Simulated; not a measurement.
# Ce2Lu2RhPdTe6, a composed functional: a self-consistent calculation at fixed positions

Program: an electronic-structure code (development build), plane waves with its own PAW datasets. The cell is a crystal's, with a point defect. It was generated, and needn't be a real material.

## Input

Lengths are in Å, energies in eV and positions fractional. Keys for the starting density, mixing and convergence are left out.

```yaml
crystal:
  lattice:
    - [4.101963, 0.061514, 0.032367]
    - [1.948635, -6.982094, -0.170386]
    - [-0.083806, -0.290345, -10.589217]
  atoms:
    - { symbol: Ce, position: [0.727394, 0.491673, 0.753911] }
    - { symbol: Ce, position: [0.204491, 0.542786, 0.241327] }
    - { symbol: Lu, position: [0.038855, 0.002374, 0.997999] }
    - { symbol: Lu, position: [0.017638, 0.007001, 0.494994] }
    - { symbol: Rh, position: [0.48367, 0.061723, 0.734645] }
    - { symbol: Pd, position: [0.559711, 0.946769, 0.256219] }
    - { symbol: Te, position: [0.146784, 0.81264, 0.75474] }
    - { symbol: Te, position: [0.962913, 0.13946, 0.235853] }
    - { symbol: Te, position: [0.359057, 0.295317, 0.935133] }
    - { symbol: Te, position: [0.671308, 0.675452, 0.427] }
    - { symbol: Te, position: [0.650124, 0.717956, 0.066277] }
    - { symbol: Te, position: [0.337333, 0.275817, 0.549419] }
kpoints:
  mp_grid: { grid: [5, 3, 2], shift: [0.0, 0.5, 0.0] }
magnetization:
  spin_polarized: false
scf:
  occupations: { method: fermi_dirac, width: 0.0182 }
  lower_state_search: "off"
hamiltonian:
  pseudopotentials: { kind: paw }
  xc:
    exchange: { pbe: { weight: 1.0, kappa: 1.177, mu: 0.1731 } }
    correlation: pbesol
basis:
  ecutwfc: 420
```

## Result

- Free energy: -97508.6134 eV per cell, -8125.7178 eV per atom (its zero depends on the PAW datasets)
- Energy extrapolated to zero smearing: -97508.6010 eV per cell
- Valence electrons: 205
- k-points at the start of the run: 16
- Spin: not polarised

Electrons near each atom are the smooth valence density's integral over a sphere (radii in Å: Ce 1.40, Lu 1.40, Rh 1.40, Pd 1.40, Te 1.40). The spheres may overlap, only waves up to 11 Å⁻¹ are summed, and the values aren't ionic charges.

| Atom | Electrons |
|---|---|
| Ce 1 | 9.37 |
| Ce 2 | 9.40 |
| Lu 3 | 23.02 |
| Lu 4 | 22.94 |
| Rh 5 | 16.42 |
| Pd 6 | 17.71 |
| Te 7 | 14.37 |
| Te 8 | 14.51 |
| Te 9 | 14.30 |
| Te 10 | 14.31 |
| Te 11 | 14.37 |
| Te 12 | 14.41 |

Long-wave Fourier components of the smooth valence density, as its integral over the cell times exp(-iG·r), in electrons:

| h k l | d, Å | Re | Im |
|---|---|---|---|
| 0 0 1 | 10.577 | 0.17 | -3.63 |
| 0 1 0 | 7.003 | 55.6 | 1.41 |
| 0 1 1 | 5.989 | 10.8 | -1.14 |
| 0 1 -1 | 5.700 | -10.8 | 6.42 |
| 0 0 2 | 5.288 | 7.06 | 0.90 |
| 0 1 2 | 4.333 | 6.10 | -11.8 |
| 0 1 -2 | 4.115 | 9.04 | -3.37 |
| 1 0 0 | 3.966 | 6.37 | -8.80 |
| 1 1 0 | 3.905 | 4.06 | -8.67 |
| 1 0 -1 | 3.750 | -19.6 | 4.45 |
| 1 0 1 | 3.678 | 20.2 | -8.74 |
| 1 1 1 | 3.664 | -9.90 | 4.63 |
| 1 1 -1 | 3.662 | 16.9 | -5.54 |
| 0 0 3 | 3.526 | -1.47 | -2.19 |

This state isn't known to be the ground state.
